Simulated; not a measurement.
# FeSc3C4, a composed functional: a self-consistent calculation at fixed positions

Program: an electronic-structure code (development build), plane waves with its own PAW datasets. The cell matches entry 4109720 of the Crystallography Open Database, at 1.027 times its volume per atom.

## Input

Lengths are in Å, energies in eV and positions fractional. Keys for the starting density, mixing and convergence are left out.

```yaml
crystal:
  lattice:
    - [0.0, 4.420826, 0.0]
    - [3.398905, 0.0, 0.0]
    - [1.699453, 2.210413, -6.101816]
  atoms:
    - { symbol: Fe, position: [0.0, 0.5, 0.0] }
    - { symbol: Sc, position: [0.5, 0.0, 0.0] }
    - { symbol: Sc, position: [0.81111, 0.81111, 0.37778] }
    - { symbol: Sc, position: [0.18889, 0.18889, 0.62222] }
    - { symbol: C, position: [0.4598, 0.6252, 0.7496] }
    - { symbol: C, position: [0.7906, 0.6252, 0.7496] }
    - { symbol: C, position: [0.5402, 0.3748, 0.2504] }
    - { symbol: C, position: [0.2094, 0.3748, 0.2504] }
kpoints:
  mp_grid: { grid: [3, 4, 2], shift: [0, 0, 0] }
magnetization:
  spin_polarized: false
scf:
  occupations: { method: gaussian, width: 0.235 }
hamiltonian:
  pseudopotentials: { kind: paw }
  xc:
    exchange: hjs_pbesol
    correlation: pbesol
    exx: { coeff: 0.277, omega: 0.265 }
basis:
  ecutwfc: 420
```

## Result

The hybrid ran on the mesh above. Its free energy and density were then corrected to a 4×6×3 mesh, by adding the change that a PBEsol run showed between the two meshes.

- Free energy: -11810.9244 eV per cell, -1476.3656 eV per atom (its zero depends on the PAW datasets)
- Valence electrons: 65
- k-points at the start of the run: 14
- Spin: not polarised

Electrons near each atom are the smooth valence density's integral over a sphere (radii in Å: Fe 1.40, Sc 1.40, C 1.06). The spheres may overlap, only waves up to 11 Å⁻¹ are summed, and the values aren't ionic charges.

| Atom | Electrons |
|---|---|
| Fe 1 | 16.20 |
| Sc 2 | 9.87 |
| Sc 3 | 9.76 |
| Sc 4 | 9.76 |
| C 5 | 4.08 |
| C 6 | 4.08 |
| C 7 | 4.08 |
| C 8 | 4.08 |

Long-wave Fourier components of the smooth valence density, as its integral over the cell times exp(-iG·r), in electrons:

| h k l | d, Å | Re | Im |
|---|---|---|---|
| 0 0 1 | 6.102 | 10.6 | 0.00 |
| 1 0 0 | 4.157 | 7.10 | 0.00 |
| 1 0 1 | 4.157 | 7.10 | 0.00 |
| 0 1 1 | 3.274 | -7.46 | 0.00 |
| 0 1 0 | 3.274 | -7.46 | 0.00 |
| 0 0 2 | 3.051 | 8.98 | 0.00 |
| 1 0 2 | 2.993 | -2.99 | 0.00 |
| 1 0 -1 | 2.993 | -2.99 | 0.00 |
| 1 1 1 | 2.695 | -0.74 | 0.00 |
| 1 -1 0 | 2.695 | -0.74 | 0.00 |
| 0 1 2 | 2.608 | -9.19 | 0.00 |
| 0 1 -1 | 2.608 | -9.18 | 0.00 |
| 1 1 0 | 2.465 | -22.8 | 0.00 |
| 1 1 2 | 2.465 | -22.8 | 0.00 |

This state isn't known to be the ground state.
